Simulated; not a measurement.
# Sc2Au2Ge2, a composed functional: a self-consistent calculation at fixed positions

Program: an electronic-structure code (development build), plane waves with its own PAW datasets. The cell is a known structure type with other elements put in, at an estimated volume. It was generated, and needn't be a real material.

## Input

Lengths are in Å, energies in eV and positions fractional. Keys for the starting density, mixing and convergence are left out.

```yaml
crystal:
  lattice:
    - [4.336468, 0.0, 0.0]
    - [-2.168234, 3.755493, 0.0]
    - [0.0, 0.0, 7.004035]
  atoms:
    - { symbol: Sc, position: [0.0, 0.0, 0.5] }
    - { symbol: Au, position: [0.6667, 0.3333, 0.2158] }
    - { symbol: Au, position: [0.6666, 0.3333, 0.7842] }
    - { symbol: Sc, position: [0.0, 0.0, 0.0] }
    - { symbol: Ge, position: [0.3333, 0.6667, 0.297] }
    - { symbol: Ge, position: [0.3334, 0.6667, 0.703] }
kpoints:
  mp_grid: { grid: [3, 3, 2], shift: [0, 0, 0] }
magnetization:
  spin_polarized: false
scf:
  occupations: { method: fermi_dirac }
hamiltonian:
  pseudopotentials: { kind: paw }
  xc: { preset: r2scan0, exx: 0.171 }
basis:
  ecutwfc: 500
```

## Result

The hybrid ran on the mesh above. Its free energy and density were then corrected to a 5×5×3 mesh, by adding the change that an r2SCAN run showed between the two meshes.

- Free energy: -39212.2396 eV per cell, -6535.3733 eV per atom (its zero depends on the PAW datasets)
- Valence electrons: 88
- k-points at the start of the run: 8
- Spin: not polarised

Electrons near each atom are the smooth valence density's integral over a sphere (radii in Å: Sc 1.40, Au 1.40, Ge 1.40). The spheres may overlap, only waves up to 11 Å⁻¹ are summed, and the values aren't ionic charges.

| Atom | Electrons |
|---|---|
| Sc 1 | 9.35 |
| Au 2 | 18.09 |
| Au 3 | 18.09 |
| Sc 4 | 9.33 |
| Ge 5 | 13.14 |
| Ge 6 | 13.14 |

Long-wave Fourier components of the smooth valence density, as the integral over the cell of the density times exp(-iG·r), in electrons:

| h k l | d, Å | Re | Im |
|---|---|---|---|
| 0 0 1 | 7.004 | -0.14 | 0.00 |
| 0 1 0 | 3.756 | -10.0 | -5.24 |
| 1 0 0 | 3.756 | -10.0 | 5.24 |
| 1 -1 0 | 3.756 | -10.0 | -5.24 |
| 0 0 2 | 3.502 | -27.3 | 0.00 |
| 0 1 1 | 3.310 | 0.24 | -9.89 |
| 0 1 -1 | 3.310 | 0.24 | -9.89 |
| 1 0 1 | 3.310 | 0.25 | 9.86 |
| 1 0 -1 | 3.310 | 0.24 | 9.90 |
| 1 -1 1 | 3.310 | 0.25 | -9.86 |
| 1 -1 -1 | 3.310 | 0.24 | -9.90 |
| 0 1 2 | 2.561 | 27.0 | 3.06 |
| 0 1 -2 | 2.561 | 27.0 | 3.06 |
| 1 0 2 | 2.561 | 27.0 | -3.06 |

This state isn't known to be the ground state.
